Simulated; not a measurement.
# F6CsBr, r2SCAN: a self-consistent calculation at fixed positions

Program: an electronic-structure code (development build), plane waves with its own PAW datasets. The cell is strained, with displaced atoms. It was generated, and needn't be a real material.

## Input

Lengths are in Å, energies in eV and positions fractional. Keys for the starting density, mixing and convergence are left out.

```yaml
crystal:
  lattice:
    - [5.081187, -0.00264, 0.010552]
    - [-0.577915, 5.032466, 0.005241]
    - [-0.564558, -0.635803, 5.023356]
  atoms:
    - { symbol: F, position: [0.064178, 0.810355, 0.679034] }
    - { symbol: F, position: [0.715821, 0.077159, 0.809318] }
    - { symbol: F, position: [0.809828, 0.707993, 0.100299] }
    - { symbol: F, position: [0.925361, 0.183692, 0.285116] }
    - { symbol: F, position: [0.305668, 0.930777, 0.189871] }
    - { symbol: F, position: [0.188384, 0.29644, 0.91824] }
    - { symbol: Cs, position: [0.516211, 0.502383, 0.518784] }
    - { symbol: Br, position: [0.002228, 0.001759, 0.000207] }
kpoints:
  mp_grid: { grid: [4, 4, 4], shift: [0.0, 0.5, 0.5] }
magnetization:
  spin_polarized: false
scf:
  occupations: { method: cold, width: 0.0524 }
  lower_state_search: "off"
hamiltonian:
  pseudopotentials: { kind: paw }
  xc: r2scan
basis:
  ecutwfc: 500
```

## Result

- Free energy: -13332.0191 eV per cell, -1666.5024 eV per atom (its zero depends on the PAW datasets)
- Energy extrapolated to zero smearing: -13332.0191 eV per cell
- Valence electrons: 58
- k-points at the start of the run: 32
- Spin: not polarised

Electrons near each atom are the smooth valence density's integral over a sphere (radii in Å: F 0.96, Cs 1.40, Br 1.40). The spheres may overlap, only waves up to 11 Å⁻¹ are summed, and the values aren't ionic charges.

| Atom | Electrons |
|---|---|
| F 1 | 6.73 |
| F 2 | 6.77 |
| F 3 | 6.74 |
| F 4 | 6.78 |
| F 5 | 6.74 |
| F 6 | 6.75 |
| Cs 7 | 6.70 |
| Br 8 | 8.24 |

Long-wave Fourier components of the smooth valence density, as its integral over the cell times exp(-iG·r), in electrons:

| h k l | d, Å | Re | Im |
|---|---|---|---|
| 0 0 1 | 5.025 | 10.0 | -0.39 |
| 1 0 0 | 5.010 | 11.6 | 1.14 |
| 0 1 0 | 4.993 | 11.6 | 0.02 |
| 1 0 -1 | 3.788 | 6.59 | -0.17 |
| 1 -1 0 | 3.787 | 8.64 | 0.01 |
| 0 1 -1 | 3.785 | 6.56 | -0.79 |
| 1 0 1 | 3.348 | 5.48 | -0.34 |
| 0 1 1 | 3.340 | 6.88 | -2.43 |
| 1 1 0 | 3.330 | 5.47 | -0.11 |
| 1 -1 1 | 3.027 | 3.17 | 2.20 |
| 1 -1 -1 | 3.023 | 4.79 | 1.51 |
| 1 1 -1 | 3.013 | 4.49 | -1.89 |
| 1 1 1 | 2.587 | -25.2 | 0.32 |
| 0 0 2 | 2.513 | -7.19 | -2.70 |

This state isn't known to be the ground state.
